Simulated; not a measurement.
# Ti2I6, a composed functional: a self-consistent calculation at fixed positions

Program: an electronic-structure code (development build), plane waves with its own PAW datasets. The cell is a crystal's, with a point defect. It was generated, and needn't be a real material.

## Input

Lengths are in Å, energies in eV and positions fractional. Keys for the starting density, mixing and convergence are left out.

```yaml
crystal:
  lattice:
    - [7.192389, 0.08586, 0.052078]
    - [-3.521838, 6.126276, -0.00657]
    - [0.047473, 0.020493, 6.612829]
  atoms:
    - { symbol: Ti, position: [0.317521, 0.011217, 0.228447] }
    - { symbol: I, position: [0.299897, 0.316188, 0.752477] }
    - { symbol: I, position: [0.013046, 0.332905, 0.260451] }
    - { symbol: I, position: [0.683758, 0.027145, 0.726883] }
    - { symbol: I, position: [0.683244, 0.672303, 0.248345] }
    - { symbol: I, position: [0.009051, 0.694939, 0.745078] }
    - { symbol: Ti, position: [0.983762, 0.99526, 0.994732] }
    - { symbol: I, position: [0.98268, 0.998153, 0.481117] }
kpoints:
  mp_grid: { grid: [3, 3, 3], shift: [0.0, 0.0, 0.0] }
magnetization:
  spin_polarized: false
scf:
  occupations: { method: fermi_dirac }
  lower_state_search: "off"
hamiltonian:
  pseudopotentials: { kind: paw }
  xc: { exchange: r2scan, correlation: pbe }
total_charge: 2
basis:
  ecutwfc: 500
```

## Result

- Free energy: -50183.7605 eV per cell, -6272.9701 eV per atom (its zero depends on the PAW datasets)
- Energy extrapolated to zero smearing: -50183.6205 eV per cell
- Valence electrons: 124
- k-points at the start of the run: 14
- Spin: not polarised

Electrons near each atom are the smooth valence density's integral over a sphere (radii in Å: Ti 1.40, I 1.40). The spheres may overlap, only waves up to 11 Å⁻¹ are summed, and the values aren't ionic charges.

| Atom | Electrons |
|---|---|
| Ti 1 | 10.28 |
| I 2 | 15.00 |
| I 3 | 15.03 |
| I 4 | 15.09 |
| I 5 | 15.04 |
| I 6 | 15.01 |
| Ti 7 | 10.57 |
| I 8 | 15.08 |

Long-wave Fourier components of the smooth valence density, as its integral over the cell times exp(-iG·r), in electrons:

| h k l | d, Å | Re | Im |
|---|---|---|---|
| 0 0 1 | 6.612 | -6.06 | 3.49 |
| 1 0 0 | 6.278 | 33.6 | 4.31 |
| 0 1 0 | 6.168 | 24.3 | -2.15 |
| 1 -1 0 | 6.148 | 30.4 | 5.20 |
| 1 0 1 | 4.588 | -0.56 | -5.11 |
| 0 1 1 | 4.524 | -2.36 | 6.22 |
| 1 -1 1 | 4.524 | 0.43 | -8.98 |
| 1 0 -1 | 4.518 | -8.89 | -1.60 |
| 0 1 -1 | 4.497 | -5.37 | -4.93 |
| 1 -1 -1 | 4.482 | -4.54 | 1.43 |
| 1 1 0 | 3.607 | -12.7 | 6.39 |
| 2 -1 0 | 3.595 | -8.41 | -0.93 |
| 1 -2 0 | 3.533 | -17.3 | 0.27 |
| 0 0 2 | 3.306 | -43.3 | -1.25 |

This state isn't known to be the ground state.
